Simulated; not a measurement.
# Ge8Li4Ca4, BLYP: a self-consistent calculation at fixed positions

Program: an electronic-structure code (development build), plane waves with its own PAW datasets. The cell is strained, with displaced atoms. It was generated, and needn't be a real material.

## Input

Lengths are in Å, energies in eV and positions fractional. Keys for the starting density, mixing and convergence are left out.

```yaml
crystal:
  lattice:
    - [8.232674, 0.085144, 0.097796]
    - [0.041464, 3.904479, 0.013988]
    - [0.130515, 0.038333, 10.824353]
  atoms:
    - { symbol: Ge, position: [0.643738, 0.260066, 0.677741] }
    - { symbol: Ge, position: [0.846739, 0.816124, 0.196312] }
    - { symbol: Ge, position: [0.18287, 0.268775, 0.808328] }
    - { symbol: Ge, position: [0.324153, 0.726962, 0.32886] }
    - { symbol: Li, position: [0.97961, 0.230562, 0.603848] }
    - { symbol: Li, position: [0.500276, 0.724656, 0.11831] }
    - { symbol: Li, position: [0.495325, 0.214869, 0.873406] }
    - { symbol: Li, position: [0.997997, 0.741611, 0.405959] }
    - { symbol: Ge, position: [0.204827, 0.223203, 0.426714] }
    - { symbol: Ge, position: [0.283118, 0.764618, 0.934559] }
    - { symbol: Ge, position: [0.747586, 0.22501, 0.084735] }
    - { symbol: Ge, position: [0.782421, 0.711668, 0.554004] }
    - { symbol: Ca, position: [0.126741, 0.293652, 0.145439] }
    - { symbol: Ca, position: [0.345853, 0.761122, 0.625606] }
    - { symbol: Ca, position: [0.628948, 0.269432, 0.378745] }
    - { symbol: Ca, position: [0.868223, 0.771133, 0.864532] }
kpoints:
  mp_grid: { grid: [3, 5, 2], shift: [0.5, 0.5, 0.0] }
magnetization:
  spin_polarized: false
scf:
  occupations: { method: fermi_dirac, width: 0.0817 }
  lower_state_search: "off"
hamiltonian:
  pseudopotentials: { kind: paw }
  xc: blyp
basis:
  ecutwfc: 420
```

## Result

- Free energy: -42559.2406 eV per cell, -2659.9525 eV per atom (its zero depends on the PAW datasets)
- Energy extrapolated to zero smearing: -42559.1756 eV per cell
- Valence electrons: 164
- k-points at the start of the run: 16
- Spin: not polarised

Electrons near each atom are the smooth valence density's integral over a sphere (radii in Å: Ge 1.40, Li 1.40, Ca 1.40). The spheres may overlap, only waves up to 11 Å⁻¹ are summed, and the values aren't ionic charges.

| Atom | Electrons |
|---|---|
| Ge 1 | 12.96 |
| Ge 2 | 13.18 |
| Ge 3 | 13.00 |
| Ge 4 | 13.11 |
| Li 5 | 2.80 |
| Li 6 | 2.62 |
| Li 7 | 2.81 |
| Li 8 | 2.95 |
| Ge 9 | 13.14 |
| Ge 10 | 13.01 |
| Ge 11 | 13.16 |
| Ge 12 | 13.05 |
| Ca 13 | 8.48 |
| Ca 14 | 8.47 |
| Ca 15 | 8.45 |
| Ca 16 | 8.36 |

Long-wave Fourier components of the smooth valence density, as its integral over the cell times exp(-iG·r), in electrons:

| h k l | d, Å | Re | Im |
|---|---|---|---|
| 0 0 1 | 10.822 | -5.92 | -2.78 |
| 1 0 0 | 8.229 | 3.35 | -2.49 |
| 1 0 1 | 6.627 | 12.6 | -5.98 |
| 1 0 -1 | 6.477 | 6.19 | 5.10 |
| 0 0 2 | 5.411 | -2.69 | 1.55 |
| 1 0 2 | 4.572 | 42.3 | 0.37 |
| 1 0 -2 | 4.473 | -42.4 | 2.74 |
| 2 0 0 | 4.115 | -57.2 | 3.12 |
| 0 1 0 | 3.904 | 1.78 | -0.80 |
| 2 0 1 | 3.877 | 9.50 | 7.17 |
| 2 0 -1 | 3.816 | -8.29 | 5.33 |
| 0 1 1 | 3.680 | 12.1 | -3.06 |
| 0 1 -1 | 3.664 | -2.29 | 2.86 |
| 0 0 3 | 3.607 | -5.88 | -2.14 |

This state isn't known to be the ground state.
